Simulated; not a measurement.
# K2HoF6Na, r2SCAN +U: a self-consistent calculation at fixed positions

Program: an electronic-structure code (development build), plane waves with its own PAW datasets. The cell is a known structure type with other elements put in, at an estimated volume. It was generated, and needn't be a real material.

## Input

Lengths are in Å, energies in eV and positions fractional. Keys for the starting density, mixing and convergence are left out.

```yaml
crystal:
  lattice:
    - [0.0, 4.25811457, 4.25811457]
    - [4.25811457, 0.0, 4.25811457]
    - [4.25811457, 4.25811457, 0.0]
  atoms:
    - { symbol: K, position: [0.25, 0.25, 0.25] }
    - { symbol: K, position: [0.75, 0.75, 0.75] }
    - { symbol: Ho, position: [0.0, 0.0, 0.0] }
    - { symbol: F, position: [0.7658, 0.2342, 0.2342] }
    - { symbol: F, position: [0.2342, 0.7658, 0.2342] }
    - { symbol: F, position: [0.2342, 0.7658, 0.7658] }
    - { symbol: F, position: [0.7658, 0.2342, 0.7658] }
    - { symbol: F, position: [0.2342, 0.2342, 0.7658] }
    - { symbol: F, position: [0.7658, 0.7658, 0.2342] }
    - { symbol: Na, position: [0.5, 0.5, 0.5] }
kpoints:
  mp_grid: { grid: [4, 4, 4], shift: [0.0, 0.0, 0.0] }
magnetization:
  spin_polarized: true
scf:
  occupations: { method: cold, width: 0.0135 }
hamiltonian:
  pseudopotentials: { kind: paw }
  xc: r2scan
  hubbard:
    projectors: all-electron-ortho-atomic
    sites: [{ species: Ho, l: f, u_eff: 5.74 }]
basis:
  ecutwfc: 500
```

## Result

- Free energy: -20780.2751 eV per cell, -2078.0275 eV per atom (its zero depends on the PAW datasets)
- Energy extrapolated to zero smearing: -20780.2751 eV per cell
- Valence electrons: 90
- k-points at the start of the run: 8
- Spin: collinear
- Total spin moment of the cell: about 4.0 μB

Electrons near each atom are the smooth valence density's integral over a sphere (radii in Å: K 1.40, Ho 1.40, F 0.96, Na 1.40). The spheres may overlap, only waves up to 11 Å⁻¹ are summed, and the values aren't ionic charges. The spin moments are the program's own, from other spheres that don't overlap.

| Atom | Electrons | Spin moment, μB |
|---|---|---|
| K 1 | 7.80 | 0.00 |
| K 2 | 7.80 | 0.00 |
| Ho 3 | 19.90 | 3.89 |
| F 4 | 6.80 | 0.00 |
| F 5 | 6.80 | 0.00 |
| F 6 | 6.80 | 0.00 |
| F 7 | 6.80 | 0.00 |
| F 8 | 6.80 | 0.00 |
| F 9 | 6.80 | 0.00 |
| Na 10 | 8.48 | 0.00 |

Eigenvalues of the Hubbard occupation matrices (spin up; spin down):

- Ho 3 4f: 1.00 1.00 1.00 1.00 1.00 1.00 1.00; 0.00 0.02 0.02 0.02 1.00 1.00 1.00

Long-wave Fourier components of the smooth valence density, as its integral over the cell times exp(-iG·r), in electrons:

| h k l | d, Å | Re | Im |
|---|---|---|---|
| 0 0 1 | 4.917 | 13.2 | 0.00 |
| 0 1 0 | 4.917 | 13.2 | 0.00 |
| 1 0 0 | 4.917 | 13.2 | 0.00 |
| 1 1 1 | 4.917 | 13.2 | 0.00 |
| 0 1 1 | 4.258 | 23.9 | 0.00 |
| 1 0 1 | 4.258 | 23.9 | 0.00 |
| 1 1 0 | 4.258 | 23.9 | 0.00 |
| 0 1 -1 | 3.011 | 19.6 | 0.00 |
| 1 0 -1 | 3.011 | 19.6 | 0.00 |
| 1 1 2 | 3.011 | 19.6 | 0.00 |
| 1 2 1 | 3.011 | 19.6 | 0.00 |
| 1 -1 0 | 3.011 | 19.6 | 0.00 |
| 2 1 1 | 3.011 | 19.6 | 0.00 |
| 1 1 -1 | 2.568 | 4.85 | 0.00 |

This state isn't known to be the ground state. An open f shell has many self-consistent states, and a run often ends in a higher one.
